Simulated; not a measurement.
# BaTiO3, a composed functional: a self-consistent calculation at fixed positions

Program: an electronic-structure code (development build), plane waves with its own PAW datasets. The cell matches entry 9014492 of the Crystallography Open Database, at 0.990 times its volume per atom.

## Input

Lengths are in Å, energies in eV and positions fractional. Keys for the starting density, mixing and convergence are left out.

```yaml
crystal:
  lattice:
    - [-3.9687762, 0.0, 0.0]
    - [0.0, -2.82725979, 2.8372744]
    - [0.0, 2.82725979, 2.8372744]
  atoms:
    - { symbol: Ba, position: [0.0, 0.0, 0.0] }
    - { symbol: Ti, position: [0.5, 0.517, 0.517], spin: 1.0 }
    - { symbol: O, position: [0.0, 0.489, 0.489] }
    - { symbol: O, position: [0.5, 0.99233, 0.50453] }
    - { symbol: O, position: [0.5, 0.50453, 0.99233] }
kpoints:
  mp_grid: { grid: [3, 3, 3], shift: [0, 0, 0] }
magnetization:
  spin_polarized: true
scf:
  occupations: { method: fermi_dirac, width: 0.0117 }
hamiltonian:
  pseudopotentials: { kind: paw }
  xc:
    exchange: pbe
    correlation: pbe
    exx: { coeff: 0.482, omega: 0.316 }
basis:
  ecutwfc: 420
```

## Result

The hybrid ran on the mesh above. Its free energy and density were then corrected to a 5×5×5 mesh, by adding the change that a PBE run showed between the two meshes.

- Free energy: -10167.2734 eV per cell, -2033.4547 eV per atom (its zero depends on the PAW datasets)
- Valence electrons: 40
- k-points at the start of the run: 8
- Spin: collinear, with every site's spin moment under 0.01 μB

Electrons near each atom are the smooth valence density's integral over a sphere (radii in Å: Ba 1.40, Ti 1.40, O 0.95). The spheres may overlap, only waves up to 11 Å⁻¹ are summed, and the values aren't ionic charges.

| Atom | Electrons |
|---|---|
| Ba 1 | 7.42 |
| Ti 2 | 11.63 |
| O 3 | 5.79 |
| O 4 | 5.79 |
| O 5 | 5.79 |

Long-wave Fourier components of the smooth valence density, as its integral over the cell times exp(-iG·r), in electrons:

| h k l | d, Å | Re | Im |
|---|---|---|---|
| 0 0 1 | 4.005 | -8.39 | 0.97 |
| 0 1 0 | 4.005 | -8.39 | 0.97 |
| 1 0 0 | 3.969 | -8.43 | 0.00 |
| 0 1 1 | 2.837 | 5.17 | -1.03 |
| 0 1 -1 | 2.827 | 5.36 | 0.00 |
| 1 0 1 | 2.819 | 5.28 | -1.38 |
| 1 0 -1 | 2.819 | 5.28 | 1.38 |
| 1 1 0 | 2.819 | 5.28 | -1.38 |
| 1 -1 0 | 2.819 | 5.28 | 1.38 |
| 1 1 1 | 2.308 | 7.34 | 1.86 |
| 1 -1 -1 | 2.308 | 7.34 | -1.86 |
| 1 1 -1 | 2.303 | 7.19 | 0.00 |
| 1 -1 1 | 2.303 | 7.19 | 0.00 |
| 0 0 2 | 2.003 | 14.7 | -0.43 |

This state isn't known to be the ground state.
